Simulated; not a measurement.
# Se6Gd2K2Au2, r2SCAN: a self-consistent calculation at fixed positions

Program: an electronic-structure code (development build), plane waves with its own PAW datasets. The cell is a known structure type with other elements put in, then strained and with its atoms displaced. It was generated, and needn't be a real material.

## Input

Lengths are in Å, energies in eV and positions fractional. Keys for the starting density, mixing and convergence are left out.

```yaml
crystal:
  lattice:
    - [4.188862, 0.076422, -0.027206]
    - [1.967097, -6.97298, -0.004581]
    - [0.068836, 0.013701, -10.436989]
  atoms:
    - { symbol: Se, position: [0.33455, 0.292318, 0.967346] }
    - { symbol: Se, position: [0.689643, 0.698789, 0.455652] }
    - { symbol: Se, position: [0.633448, 0.734794, 0.050646] }
    - { symbol: Se, position: [0.346974, 0.287826, 0.54692] }
    - { symbol: Gd, position: [0.043917, 0.979546, 0.012975] }
    - { symbol: Gd, position: [0.018232, 0.983533, 0.481678] }
    - { symbol: K, position: [0.769883, 0.529987, 0.757641] }
    - { symbol: K, position: [0.292541, 0.497877, 0.24306] }
    - { symbol: Se, position: [0.089234, 0.832972, 0.750695] }
    - { symbol: Se, position: [0.901894, 0.180112, 0.279383] }
    - { symbol: Au, position: [0.520698, 0.045772, 0.704687] }
    - { symbol: Au, position: [0.493195, 0.942805, 0.24772] }
kpoints:
  mp_grid: { grid: [5, 3, 2], shift: [0.0, 0.0, 0.5] }
magnetization:
  spin_polarized: false
scf:
  occupations: { method: cold, width: 0.0348 }
hamiltonian:
  pseudopotentials: { kind: paw }
  xc: r2scan
basis:
  ecutwfc: 500
```

## Result

- Free energy: -80969.6587 eV per cell, -6747.4716 eV per atom (its zero depends on the PAW datasets)
- Energy extrapolated to zero smearing: -80969.6587 eV per cell
- Valence electrons: 188
- k-points at the start of the run: 15
- Spin: not polarised

Electrons near each atom are the smooth valence density's integral over a sphere (radii in Å: Se 1.40, Gd 1.40, K 1.40, Au 1.40). The spheres may overlap, only waves up to 11 Å⁻¹ are summed, and the values aren't ionic charges.

| Atom | Electrons |
|---|---|
| Se 1 | 14.91 |
| Se 2 | 15.01 |
| Se 3 | 15.18 |
| Se 4 | 15.05 |
| Gd 5 | 15.81 |
| Gd 6 | 15.90 |
| K 7 | 7.86 |
| K 8 | 7.87 |
| Se 9 | 15.14 |
| Se 10 | 15.16 |
| Au 11 | 17.92 |
| Au 12 | 17.89 |

Long-wave Fourier components of the smooth valence density, as its integral over the cell times exp(-iG·r), in electrons:

| h k l | d, Å | Re | Im |
|---|---|---|---|
| 0 0 1 | 10.436 | -6.60 | -5.25 |
| 0 1 0 | 7.008 | 48.8 | 5.74 |
| 0 1 -1 | 5.824 | -2.54 | 6.44 |
| 0 1 1 | 5.812 | -4.30 | 2.42 |
| 0 0 2 | 5.218 | 5.47 | -5.99 |
| 0 1 -2 | 4.190 | -10.1 | 5.01 |
| 0 1 2 | 4.181 | -7.95 | -7.35 |
| 1 0 0 | 4.052 | -10.1 | -3.10 |
| 1 1 0 | 3.972 | -14.5 | -1.01 |
| 1 0 1 | 3.794 | 8.95 | -5.23 |
| 1 0 -1 | 3.760 | -11.8 | -8.62 |
| 1 1 1 | 3.727 | -19.1 | -7.07 |
| 1 1 -1 | 3.698 | 22.5 | 0.35 |
| 0 2 0 | 3.504 | -0.95 | 8.20 |

This state isn't known to be the ground state.
